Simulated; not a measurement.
# Se8Cm4, PBE +U: a self-consistent calculation at fixed positions

Program: an electronic-structure code (development build), plane waves with its own PAW datasets. The cell is a known structure type with other elements put in, then strained and with its atoms displaced. It was generated, and needn't be a real material.

## Input

Lengths are in Å, energies in eV and positions fractional. Keys for the starting density, mixing and convergence are left out.

```yaml
crystal:
  lattice:
    - [8.201048, 0.029028, 0.002671]
    - [0.014514, 4.112355, -0.003996]
    - [4.103249, 0.006361, 8.388458]
  atoms:
    - { symbol: Se, position: [0.982158, 0.019734, 0.027174] }
    - { symbol: Se, position: [0.518646, 0.968833, 0.99699] }
    - { symbol: Se, position: [0.247803, 0.487207, 0.987297] }
    - { symbol: Se, position: [0.754706, 0.492586, 0.014764] }
    - { symbol: Se, position: [0.431946, 0.995781, 0.631864] }
    - { symbol: Se, position: [0.936986, 0.992374, 0.631376] }
    - { symbol: Se, position: [0.328669, 0.489022, 0.363101] }
    - { symbol: Se, position: [0.823869, 0.503973, 0.369269] }
    - { symbol: Cm, position: [0.127535, 0.970795, 0.260352], spin: 7.0 }
    - { symbol: Cm, position: [0.620486, 0.002289, 0.272197], spin: 7.0 }
    - { symbol: Cm, position: [0.137891, 0.468356, 0.729748], spin: 7.0 }
    - { symbol: Cm, position: [0.625333, 0.511983, 0.73099], spin: 7.0 }
kpoints:
  mp_grid: { grid: [3, 5, 2], shift: [0.0, 0.0, 0.0] }
magnetization:
  spin_polarized: true
scf:
  occupations: { method: fermi_dirac }
hamiltonian:
  pseudopotentials: { kind: paw }
  xc: pbe
  hubbard:
    sites: [{ species: Cm, l: f, u_eff: 4.94 }]
    projectors: all-electron-ortho-atomic
basis:
  ecutwfc: 420
```

## Result

- Free energy: -108545.5349 eV per cell, -9045.4612 eV per atom (its zero depends on the PAW datasets)
- Energy extrapolated to zero smearing: -108545.4933 eV per cell
- Valence electrons: 200
- k-points at the start of the run: 16
- Spin: collinear
- Total spin moment of the cell: about 27.9 μB

Electrons near each atom are the smooth valence density's integral over a sphere (radii in Å: Se 1.40, Cm 1.40). The spheres may overlap, only waves up to 11 Å⁻¹ are summed, and the values aren't ionic charges. The spin moments are the program's own, from other spheres that don't overlap.

| Atom | Electrons | Spin moment, μB |
|---|---|---|
| Se 1 | 15.03 | -0.05 |
| Se 2 | 15.02 | -0.06 |
| Se 3 | 15.05 | -0.07 |
| Se 4 | 14.99 | -0.04 |
| Se 5 | 15.15 | -0.07 |
| Se 6 | 15.09 | -0.07 |
| Se 7 | 15.13 | -0.07 |
| Se 8 | 15.12 | -0.07 |
| Cm 9 | 15.28 | 6.83 |
| Cm 10 | 15.34 | 6.78 |
| Cm 11 | 15.27 | 6.82 |
| Cm 12 | 15.27 | 6.83 |

Long-wave Fourier components of the smooth valence density, as its integral over the cell times exp(-iG·r), in electrons:

| h k l | d, Å | Re | Im |
|---|---|---|---|
| 0 0 1 | 8.387 | 12.0 | -2.83 |
| 1 0 1 | 7.369 | 4.42 | -0.22 |
| 1 0 0 | 7.366 | -0.98 | 1.81 |
| 1 0 2 | 4.621 | 4.07 | -1.76 |
| 1 0 -1 | 4.618 | -1.86 | 4.66 |
| 0 0 2 | 4.194 | -3.16 | -5.27 |
| 0 1 0 | 4.112 | -0.17 | 0.26 |
| 2 0 1 | 4.100 | -0.28 | -1.21 |
| 0 1 -1 | 3.695 | -2.09 | 9.33 |
| 0 1 1 | 3.689 | 1.80 | -11.0 |
| 2 0 2 | 3.685 | -0.97 | 7.25 |
| 2 0 0 | 3.683 | 0.35 | -6.98 |
| 1 1 0 | 3.602 | -1.97 | -1.08 |
| 1 1 1 | 3.599 | 1.67 | -6.09 |

This state isn't known to be the ground state. An open f shell has many self-consistent states, and a run often ends in a higher one.
